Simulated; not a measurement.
# La4S4O4, PBE: a self-consistent calculation at fixed positions

Program: an electronic-structure code (development build), plane waves with its own PAW datasets. The cell is a slab in vacuum. It was generated, and needn't be a real material.

## Input

Lengths are in Å, energies in eV and positions fractional. Keys for the starting density, mixing and convergence are left out.

```yaml
crystal:
  lattice:
    - [10.950203, 0.0, 0.0]
    - [0.009946, -5.969898, 0.0]
    - [0.0, 0.0, 19.65012926]
  atoms:
    - { symbol: La, position: [0.649275, 0.009882, 0.55147589] }
    - { symbol: La, position: [0.758824, 0.510295, 0.45270615] }
    - { symbol: La, position: [0.998989, 0.983854, 0.53931141] }
    - { symbol: La, position: [0.449903, 0.467284, 0.46599465] }
    - { symbol: S, position: [0.072443, 0.656729, 0.43256713] }
    - { symbol: S, position: [0.393312, 0.155973, 0.56743287] }
    - { symbol: S, position: [0.172776, 0.386554, 0.459962] }
    - { symbol: S, position: [0.268644, 0.855321, 0.50559856] }
    - { symbol: O, position: [0.83185, 0.741188, 0.53595586] }
    - { symbol: O, position: [0.606617, 0.256091, 0.43776035] }
    - { symbol: O, position: [0.85266, 0.233874, 0.54974313] }
    - { symbol: O, position: [0.605217, 0.755206, 0.44795348] }
kpoints:
  mp_grid: { grid: [2, 3, 1], shift: [0.0, 0.0, 0.0] }
magnetization:
  spin_polarized: false
scf:
  occupations: { method: gaussian, width: 0.0348 }
  lower_state_search: "off"
hamiltonian:
  pseudopotentials: { kind: paw }
  xc: pbe
efield:
  axis: 3
  dipole_correction: true
basis:
  ecutwfc: 420
```

## Result

- Free energy: -30890.6194 eV per cell, -2574.2183 eV per atom (its zero depends on the PAW datasets)
- Energy extrapolated to zero smearing: -30890.6194 eV per cell
- Valence electrons: 92
- k-points at the start of the run: 4
- Spin: not polarised

Electrons near each atom are the smooth valence density's integral over a sphere (radii in Å: La 1.40, S 1.32, O 0.95). The spheres may overlap, only waves up to 11 Å⁻¹ are summed, and the values aren't ionic charges.

| Atom | Electrons |
|---|---|
| La 1 | 8.11 |
| La 2 | 8.38 |
| La 3 | 8.26 |
| La 4 | 8.29 |
| S 5 | 5.41 |
| S 6 | 5.21 |
| S 7 | 5.40 |
| S 8 | 5.04 |
| O 9 | 5.62 |
| O 10 | 5.64 |
| O 11 | 5.58 |
| O 12 | 5.60 |

Long-wave Fourier components of the smooth valence density, as its integral over the cell times exp(-iG·r), in electrons:

| h k l | d, Å | Re | Im |
|---|---|---|---|
| 0 0 1 | 19.650 | -86.3 | -1.76 |
| 1 0 0 | 10.950 | -5.06 | 15.2 |
| 0 0 2 | 9.825 | 70.5 | 3.10 |
| 1 0 1 | 9.565 | 3.62 | -11.4 |
| 1 0 -1 | 9.565 | 5.49 | -17.0 |
| 1 0 2 | 7.313 | -1.32 | 5.73 |
| 1 0 -2 | 7.313 | -5.04 | 17.2 |
| 0 0 3 | 6.550 | -48.8 | -3.71 |
| 0 1 0 | 5.970 | -0.33 | -0.22 |
| 0 1 1 | 5.712 | 2.77 | 11.2 |
| 0 1 -1 | 5.712 | -2.07 | -11.6 |
| 1 0 3 | 5.621 | -1.46 | 1.44 |
| 1 0 -3 | 5.621 | 4.04 | -16.1 |
| 2 0 0 | 5.475 | -1.39 | -4.31 |

This state isn't known to be the ground state.
